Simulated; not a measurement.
# O5H6Y2, PBE: a self-consistent calculation at fixed positions

Program: an electronic-structure code (development build), plane waves with its own PAW datasets. The cell is a crystal's, with a point defect. It was generated, and needn't be a real material.

## Input

Lengths are in Å, energies in eV and positions fractional. Keys for the starting density, mixing and convergence are left out.

```yaml
crystal:
  lattice:
    - [6.296195, 0.096332, -0.020129]
    - [-3.064671, 5.516228, -0.00165]
    - [-0.011394, -0.007657, 3.670869]
  atoms:
    - { symbol: O, position: [0.397112, 0.309226, 0.257139] }
    - { symbol: O, position: [0.081943, 0.393837, 0.753695] }
    - { symbol: O, position: [0.603205, 0.684483, 0.751406] }
    - { symbol: O, position: [0.916769, 0.604442, 0.249166] }
    - { symbol: O, position: [0.311169, 0.914659, 0.750222] }
    - { symbol: H, position: [0.257761, 0.144246, 0.249119] }
    - { symbol: H, position: [0.114606, 0.257354, 0.750856] }
    - { symbol: H, position: [0.855975, 0.114522, 0.245448] }
    - { symbol: H, position: [0.743061, 0.856264, 0.752316] }
    - { symbol: H, position: [0.888463, 0.744361, 0.254112] }
    - { symbol: H, position: [0.143145, 0.883438, 0.748877] }
    - { symbol: "Y", position: [0.329599, 0.661797, 0.252957] }
    - { symbol: "Y", position: [0.665704, 0.330233, 0.751645] }
kpoints:
  mp_grid: { grid: [3, 3, 5], shift: [0.0, 0.0, 0.5] }
magnetization:
  spin_polarized: true
scf:
  occupations: { method: fermi_dirac }
hamiltonian:
  pseudopotentials: { kind: paw }
  xc: pbe
total_charge: 1
basis:
  ecutwfc: 420
```

## Result

- Free energy: -10645.0602 eV per cell, -818.8508 eV per atom (its zero depends on the PAW datasets)
- Energy extrapolated to zero smearing: -10645.0573 eV per cell
- Valence electrons: 57
- k-points at the start of the run: 23
- Spin: collinear
- Total spin moment of the cell: about -1.0 μB

Electrons near each atom are the smooth valence density's integral over a sphere (radii in Å: O 0.95, H 0.66, Y 1.40). The spheres may overlap, only waves up to 11 Å⁻¹ are summed, and the values aren't ionic charges. The spin moments are the program's own, from other spheres that don't overlap.

| Atom | Electrons | Spin moment, μB |
|---|---|---|
| O 1 | 5.79 | -0.01 |
| O 2 | 5.77 | -0.07 |
| O 3 | 5.76 | -0.02 |
| O 4 | 5.80 | -0.01 |
| O 5 | 5.80 | -0.01 |
| H 6 | 0.98 | 0.00 |
| H 7 | 1.03 | 0.00 |
| H 8 | 0.47 | -0.56 |
| H 9 | 0.92 | 0.00 |
| H 10 | 1.02 | 0.00 |
| H 11 | 1.01 | 0.00 |
| Y 12 | 8.65 | 0.00 |
| Y 13 | 8.62 | -0.01 |

Long-wave Fourier components of the smooth valence density, as its integral over the cell times exp(-iG·r), in electrons:

| h k l | d, Å | Re | Im |
|---|---|---|---|
| 0 1 0 | 5.562 | -14.8 | 2.56 |
| 1 0 0 | 5.551 | -7.42 | -5.35 |
| 1 -1 0 | 5.408 | -5.30 | -3.52 |
| 0 0 1 | 3.671 | -0.06 | 4.94 |
| 1 1 0 | 3.238 | -0.35 | -4.44 |
| 1 -2 0 | 3.154 | 4.51 | -0.82 |
| 2 -1 0 | 3.147 | 0.94 | 4.97 |
| 1 0 -1 | 3.072 | 5.78 | 2.21 |
| 0 1 -1 | 3.070 | -3.49 | -4.00 |
| 0 1 1 | 3.058 | 3.48 | 4.04 |
| 1 0 1 | 3.051 | -5.20 | -1.69 |
| 1 -1 -1 | 3.042 | 1.38 | 3.79 |
| 1 -1 1 | 3.033 | -1.74 | -3.57 |
| 0 2 0 | 2.781 | -7.89 | 3.22 |

This state isn't known to be the ground state.
